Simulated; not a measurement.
# Ge2Ag2YLa, PBE: a self-consistent calculation at fixed positions

Program: an electronic-structure code (development build), plane waves with its own PAW datasets. The cell is a crystal's, with a point defect. It was generated, and needn't be a real material.

## Input

Lengths are in Å, energies in eV and positions fractional. Keys for the starting density, mixing and convergence are left out.

```yaml
crystal:
  lattice:
    - [2.334571, 4.014056, 0.009052]
    - [-2.265599, 3.974235, -0.007708]
    - [0.029033, 0.001344, 7.872852]
  atoms:
    - { symbol: Ge, position: [0.338707, 0.323088, 0.46002] }
    - { symbol: Ge, position: [0.660593, 0.669372, 0.951622] }
    - { symbol: Ag, position: [0.346473, 0.327819, 0.005343] }
    - { symbol: Ag, position: [0.648538, 0.66639, 0.510399] }
    - { symbol: "Y", position: [0.999277, 0.004466, 0.244051] }
    - { symbol: La, position: [0.004735, 0.007456, 0.758721] }
kpoints:
  mp_grid: { grid: [5, 5, 3], shift: [0.0, 0.0, 0.5] }
magnetization:
  spin_polarized: false
scf:
  occupations: { method: fermi_dirac }
  lower_state_search: "off"
hamiltonian:
  pseudopotentials: { kind: paw }
  xc: pbe
basis:
  ecutwfc: 420
```

## Result

- Free energy: -33873.3602 eV per cell, -5645.5600 eV per atom (its zero depends on the PAW datasets)
- Energy extrapolated to zero smearing: -33873.3424 eV per cell
- Valence electrons: 88
- k-points at the start of the run: 38
- Spin: not polarised

Electrons near each atom are the smooth valence density's integral over a sphere (radii in Å: Ge 1.40, Ag 1.40, Y 1.40, La 1.40). The spheres may overlap, only waves up to 11 Å⁻¹ are summed, and the values aren't ionic charges.

| Atom | Electrons |
|---|---|
| Ge 1 | 12.89 |
| Ge 2 | 12.96 |
| Ag 3 | 18.15 |
| Ag 4 | 18.12 |
| Y 5 | 8.71 |
| La 6 | 8.21 |

Long-wave Fourier components of the smooth valence density, as its integral over the cell times exp(-iG·r), in electrons:

| h k l | d, Å | Re | Im |
|---|---|---|---|
| 0 0 1 | 7.873 | 0.70 | 0.91 |
| 1 0 0 | 4.016 | -16.5 | -0.45 |
| 1 1 0 | 3.994 | -11.3 | -1.34 |
| 0 1 0 | 3.957 | -12.2 | -0.99 |
| 0 0 2 | 3.936 | 35.8 | 8.97 |
| 1 0 1 | 3.587 | -5.03 | -7.18 |
| 1 0 -1 | 3.568 | 6.85 | -3.96 |
| 1 1 1 | 3.562 | 6.78 | 6.44 |
| 1 1 -1 | 3.561 | -6.41 | 9.08 |
| 0 1 -1 | 3.544 | 6.93 | -4.84 |
| 0 1 1 | 3.526 | -5.71 | -8.14 |
| 1 0 2 | 2.820 | -30.7 | -4.45 |
| 1 1 2 | 2.804 | -26.1 | -3.57 |
| 1 1 -2 | 2.803 | -26.5 | 4.24 |

This state isn't known to be the ground state.
